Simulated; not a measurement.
# Lu2Cl6, r2SCAN: a self-consistent calculation at fixed positions

Program: an electronic-structure code (development build), plane waves with its own PAW datasets. The cell is disordered. It was generated, and needn't be a real material.

## Input

Lengths are in Å, energies in eV and positions fractional. Keys for the starting density, mixing and convergence are left out.

```yaml
crystal:
  lattice:
    - [6.264533, 0.067507, -0.079647]
    - [-0.318114, 6.198272, -0.509904]
    - [0.480315, -0.892448, 5.764617]
  atoms:
    - { symbol: Lu, position: [0.125376, 0.892761, 0.821489] }
    - { symbol: Lu, position: [0.614552, 0.221796, 0.653008] }
    - { symbol: Cl, position: [0.087795, 0.625301, 0.275828] }
    - { symbol: Cl, position: [0.383609, 0.316355, 0.171337] }
    - { symbol: Cl, position: [0.494342, 0.66999, 0.031601] }
    - { symbol: Cl, position: [0.697664, 0.043369, 0.109627] }
    - { symbol: Cl, position: [0.099908, 0.199215, 0.450619] }
    - { symbol: Cl, position: [0.527297, 0.669334, 0.48242] }
kpoints:
  mp_grid: { grid: [3, 3, 3], shift: [0.5, 0.0, 0.5] }
magnetization:
  spin_polarized: false
scf:
  occupations: { method: fermi_dirac }
  lower_state_search: "off"
hamiltonian:
  pseudopotentials: { kind: paw }
  xc: r2scan
basis:
  ecutwfc: 500
```

## Result

- Free energy: -35993.4467 eV per cell, -4499.1808 eV per atom (its zero depends on the PAW datasets)
- Energy extrapolated to zero smearing: -35993.3948 eV per cell
- Valence electrons: 92
- k-points at the start of the run: 14
- Spin: not polarised

Electrons near each atom are the smooth valence density's integral over a sphere (radii in Å: Lu 1.40, Cl 1.28). The spheres may overlap, only waves up to 11 Å⁻¹ are summed, and the values aren't ionic charges.

| Atom | Electrons |
|---|---|
| Lu 1 | 22.35 |
| Lu 2 | 22.36 |
| Cl 3 | 6.17 |
| Cl 4 | 6.23 |
| Cl 5 | 6.21 |
| Cl 6 | 6.19 |
| Cl 7 | 6.12 |
| Cl 8 | 6.16 |

Long-wave Fourier components of the smooth valence density, as the integral over the cell of the density times exp(-iG·r), in electrons:

| h k l | d, Å | Re | Im |
|---|---|---|---|
| 1 0 0 | 6.249 | -9.37 | -5.29 |
| 0 1 0 | 6.049 | 16.1 | -5.75 |
| 0 0 1 | 5.676 | -2.26 | 18.9 |
| 0 1 -1 | 4.730 | 3.36 | -2.33 |
| 1 -1 0 | 4.399 | -7.02 | -20.0 |
| 1 0 1 | 4.334 | 5.57 | -8.92 |
| 1 1 0 | 4.295 | 29.8 | 15.5 |
| 1 0 -1 | 4.081 | 8.13 | -9.63 |
| 1 -1 1 | 3.903 | 34.3 | -11.0 |
| 0 1 1 | 3.726 | 9.56 | 34.5 |
| 1 1 -1 | 3.652 | 6.70 | -27.8 |
| 1 1 1 | 3.236 | 0.37 | 23.8 |
| 1 -1 -1 | 3.166 | -20.1 | 7.66 |
| 2 0 0 | 3.125 | 9.69 | -40.9 |

This state isn't known to be the ground state.
